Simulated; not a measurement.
# Ge2Pt2Tb, a composed functional: a self-consistent calculation at fixed positions

Program: an electronic-structure code (development build), plane waves with its own PAW datasets. The cell is a known structure type with other elements put in, then strained and with its atoms displaced. It was generated, and needn't be a real material.

## Input

Lengths are in Å, energies in eV and positions fractional. Keys for the starting density, mixing and convergence are left out.

```yaml
crystal:
  lattice:
    - [0.019036, 4.148154, -0.003971]
    - [4.188231, 0.019036, 0.022573]
    - [2.077103, 2.088262, -4.877734]
  atoms:
    - { symbol: Ge, position: [0.352359, 0.364708, 0.24687] }
    - { symbol: Ge, position: [0.621522, 0.63471, 0.738607] }
    - { symbol: Pt, position: [0.741551, 0.245819, 0.48458] }
    - { symbol: Pt, position: [0.243291, 0.757377, 0.460519] }
    - { symbol: Tb, position: [0.027554, 0.9771, 0.01122] }
kpoints:
  mp_grid: { grid: [5, 5, 4], shift: [0.5, 0.5, 0.5] }
magnetization:
  spin_polarized: false
scf:
  occupations: { method: gaussian, width: 0.0183 }
  lower_state_search: "off"
hamiltonian:
  pseudopotentials: { kind: paw }
  xc:
    exchange: { pbe: { weight: 1.0, kappa: 0.474, mu: 0.1137 } }
    correlation: { pbe: { weight: 1.0, beta: 0.0439 } }
basis:
  ecutwfc: 420
```

## Result

- Free energy: -43042.0067 eV per cell, -8608.4013 eV per atom (its zero depends on the PAW datasets)
- Energy extrapolated to zero smearing: -43041.9977 eV per cell
- Valence electrons: 83
- k-points at the start of the run: 50
- Spin: not polarised

Electrons near each atom are the smooth valence density's integral over a sphere (radii in Å: Ge 1.40, Pt 1.40, Tb 1.40). The spheres may overlap, only waves up to 11 Å⁻¹ are summed, and the values aren't ionic charges.

| Atom | Electrons |
|---|---|
| Ge 1 | 13.85 |
| Ge 2 | 13.52 |
| Pt 3 | 17.41 |
| Pt 4 | 17.40 |
| Tb 5 | 16.93 |

Long-wave Fourier components of the smooth valence density, as its integral over the cell times exp(-iG·r), in electrons:

| h k l | d, Å | Re | Im |
|---|---|---|---|
| 0 0 1 | 4.887 | -14.2 | -6.17 |
| 0 1 0 | 3.865 | 0.08 | 1.95 |
| 0 1 1 | 3.834 | -1.31 | 0.42 |
| 1 0 1 | 3.821 | -4.36 | -5.78 |
| 1 0 0 | 3.816 | -1.11 | -3.57 |
| 1 1 1 | 2.961 | 9.38 | -3.19 |
| 1 -1 0 | 2.934 | 8.59 | -3.27 |
| 0 1 -1 | 2.585 | 21.5 | 1.98 |
| 1 0 2 | 2.565 | 24.2 | -0.01 |
| 1 0 -1 | 2.560 | 25.0 | -0.74 |
| 0 1 2 | 2.558 | 20.3 | 0.47 |
| 1 1 0 | 2.539 | 26.1 | 0.22 |
| 1 -1 1 | 2.525 | 26.2 | 0.25 |
| 1 1 2 | 2.525 | 27.7 | 5.23 |

This state isn't known to be the ground state.
